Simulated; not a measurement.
# Ru4Tl2, a composed functional: a self-consistent calculation at fixed positions

Program: an electronic-structure code (development build), plane waves with its own PAW datasets. The cell is a known structure type with other elements put in, then strained and with its atoms displaced. It was generated, and needn't be a real material.

## Input

Lengths are in Å, energies in eV and positions fractional. Keys for the starting density, mixing and convergence are left out.

```yaml
crystal:
  lattice:
    - [-0.007722, 3.630433, 3.842263]
    - [3.885955, -0.019387, 3.853928]
    - [3.962515, 3.718658, -0.095948]
  atoms:
    - { symbol: Ru, position: [0.583807, 0.576262, 0.719823] }
    - { symbol: Ru, position: [0.016809, 0.640428, 0.678663] }
    - { symbol: Ru, position: [0.583879, 0.721429, 0.075133] }
    - { symbol: Ru, position: [0.588517, 0.106034, 0.638428] }
    - { symbol: Tl, position: [0.009852, 0.987217, 0.019751] }
    - { symbol: Tl, position: [0.253176, 0.268359, 0.244123] }
kpoints:
  mp_grid: { grid: [3, 2, 2], shift: [0, 0, 0] }
magnetization:
  spin_polarized: false
scf:
  occupations: { method: fermi_dirac, width: 0.0327 }
hamiltonian:
  pseudopotentials: { kind: paw }
  xc:
    exchange: pbe
    correlation: pbe
    exx: { coeff: 0.266, omega: 0.148 }
basis:
  ecutwfc: 420
```

## Result

The hybrid ran on the mesh above. Its free energy and density were then corrected to a 4×4×4 mesh, by adding the change that a PBE run showed between the two meshes.

- Free energy: -46410.9476 eV per cell, -7735.1579 eV per atom (its zero depends on the PAW datasets)
- Valence electrons: 90
- k-points at the start of the run: 8
- Spin: not polarised

Electrons near each atom are the smooth valence density's integral over a sphere (radii in Å: Ru 1.40, Tl 1.40). The spheres may overlap, only waves up to 11 Å⁻¹ are summed, and the values aren't ionic charges.

| Atom | Electrons |
|---|---|
| Ru 1 | 15.23 |
| Ru 2 | 15.35 |
| Ru 3 | 15.50 |
| Ru 4 | 15.35 |
| Tl 5 | 11.33 |
| Tl 6 | 11.29 |

Long-wave Fourier components of the smooth valence density, as its integral over the cell times exp(-iG·r), in electrons:

| h k l | d, Å | Re | Im |
|---|---|---|---|
| 0 0 1 | 4.525 | 5.14 | 17.0 |
| 0 1 0 | 4.409 | -3.07 | 11.4 |
| 1 0 0 | 4.384 | -10.5 | 7.84 |
| 1 1 1 | 4.377 | -2.26 | -13.0 |
| 0 1 1 | 3.927 | -5.37 | 1.37 |
| 1 1 0 | 3.894 | -8.15 | 1.18 |
| 1 0 1 | 3.683 | -12.3 | -3.45 |
| 1 0 -1 | 2.795 | 13.5 | 2.49 |
| 1 2 1 | 2.736 | 11.4 | -11.1 |
| 0 1 -1 | 2.714 | 12.0 | 14.5 |
| 1 1 2 | 2.710 | 13.9 | 1.56 |
| 1 -1 0 | 2.663 | 11.4 | -1.16 |
| 2 1 1 | 2.639 | 14.1 | -4.52 |
| 0 1 2 | 2.384 | 19.7 | 4.13 |

This state isn't known to be the ground state.
